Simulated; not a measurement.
# Mn4Li4O8, RPBE +U: a self-consistent calculation at fixed positions

Program: an electronic-structure code (development build), plane waves with its own PAW datasets. The cell is a known structure type with other elements put in, at an estimated volume. It was generated, and needn't be a real material.

## Input

Lengths are in Å, energies in eV and positions fractional. Keys for the starting density, mixing and convergence are left out.

```yaml
crystal:
  lattice:
    - [5.21070831, 0.0, 0.0]
    - [0.0, 5.21070831, 0.0]
    - [0.0, 0.0, 6.34456579]
  atoms:
    - { symbol: Mn, position: [0.176, 0.176, 0.0], spin: 4.5 }
    - { symbol: Mn, position: [0.324, 0.676, 0.25], spin: -4.5 }
    - { symbol: Mn, position: [0.824, 0.824, 0.5], spin: 4.5 }
    - { symbol: Mn, position: [0.676, 0.324, 0.75], spin: -4.5 }
    - { symbol: Li, position: [0.811, 0.811, 0.0] }
    - { symbol: Li, position: [0.689, 0.311, 0.25] }
    - { symbol: Li, position: [0.189, 0.189, 0.5] }
    - { symbol: Li, position: [0.311, 0.689, 0.75] }
    - { symbol: O, position: [0.211, 0.835, 0.022] }
    - { symbol: O, position: [0.665, 0.711, 0.272] }
    - { symbol: O, position: [0.789, 0.165, 0.522] }
    - { symbol: O, position: [0.335, 0.289, 0.772] }
    - { symbol: O, position: [0.711, 0.665, 0.728] }
    - { symbol: O, position: [0.165, 0.789, 0.478] }
    - { symbol: O, position: [0.289, 0.335, 0.228] }
    - { symbol: O, position: [0.835, 0.211, 0.978] }
kpoints:
  mp_grid: { grid: [4, 4, 3], shift: [0.5, 0.5, 0.5] }
magnetization:
  spin_polarized: true
scf:
  occupations: { method: gaussian, width: 0.0279 }
hamiltonian:
  pseudopotentials: { kind: paw }
  xc: rpbe
  hubbard:
    projectors: all-electron-ortho-atomic
    sites: [{ species: Mn, l: d, u_eff: 4.67 }]
basis:
  ecutwfc: 420
```

## Result

- Free energy: -20984.6636 eV per cell, -1311.5415 eV per atom (its zero depends on the PAW datasets)
- Energy extrapolated to zero smearing: -20984.6629 eV per cell
- Valence electrons: 120
- k-points at the start of the run: 12
- Spin: collinear
- Total spin moment of the cell: about -16.0 μB

Electrons near each atom are the smooth valence density's integral over a sphere (radii in Å: Mn 1.40, Li 1.40, O 0.95). The spheres may overlap, only waves up to 11 Å⁻¹ are summed, and the values aren't ionic charges. The spin moments are the program's own, from other spheres that don't overlap.

| Atom | Electrons | Spin moment, μB |
|---|---|---|
| Mn 1 | 16.22 | -3.19 |
| Mn 2 | 16.22 | -3.19 |
| Mn 3 | 16.22 | -3.19 |
| Mn 4 | 16.22 | -3.19 |
| Li 5 | 3.41 | -0.01 |
| Li 6 | 3.41 | -0.01 |
| Li 7 | 3.41 | -0.01 |
| Li 8 | 3.41 | -0.01 |
| O 9 | 5.86 | 0.03 |
| O 10 | 5.86 | 0.03 |
| O 11 | 5.86 | 0.03 |
| O 12 | 5.86 | 0.03 |
| O 13 | 5.86 | 0.03 |
| O 14 | 5.86 | 0.03 |
| O 15 | 5.86 | 0.03 |
| O 16 | 5.86 | 0.03 |

Long-wave Fourier components of the smooth valence density, as its integral over the cell times exp(-iG·r), in electrons:

| h k l | d, Å | Re | Im |
|---|---|---|---|
| 0 1 1 | 4.027 | 20.8 | -20.8 |
| 0 1 -1 | 4.027 | -20.8 | -20.8 |
| 1 0 1 | 4.027 | -20.8 | -20.8 |
| 1 0 -1 | 4.027 | 20.8 | -20.8 |
| 1 1 0 | 3.684 | 15.4 | 0.00 |
| 1 -1 0 | 3.684 | 15.4 | 0.00 |
| 1 1 1 | 3.186 | 0.00 | -17.8 |
| 1 1 -1 | 3.186 | 0.00 | -17.8 |
| 1 -1 1 | 3.186 | 17.8 | 0.00 |
| 1 -1 -1 | 3.186 | -17.8 | 0.00 |
| 0 1 2 | 2.710 | 32.3 | 0.00 |
| 0 1 -2 | 2.710 | 32.3 | 0.00 |
| 1 0 2 | 2.710 | 32.3 | 0.00 |
| 1 0 -2 | 2.710 | 32.3 | 0.00 |

This state isn't known to be the ground state.
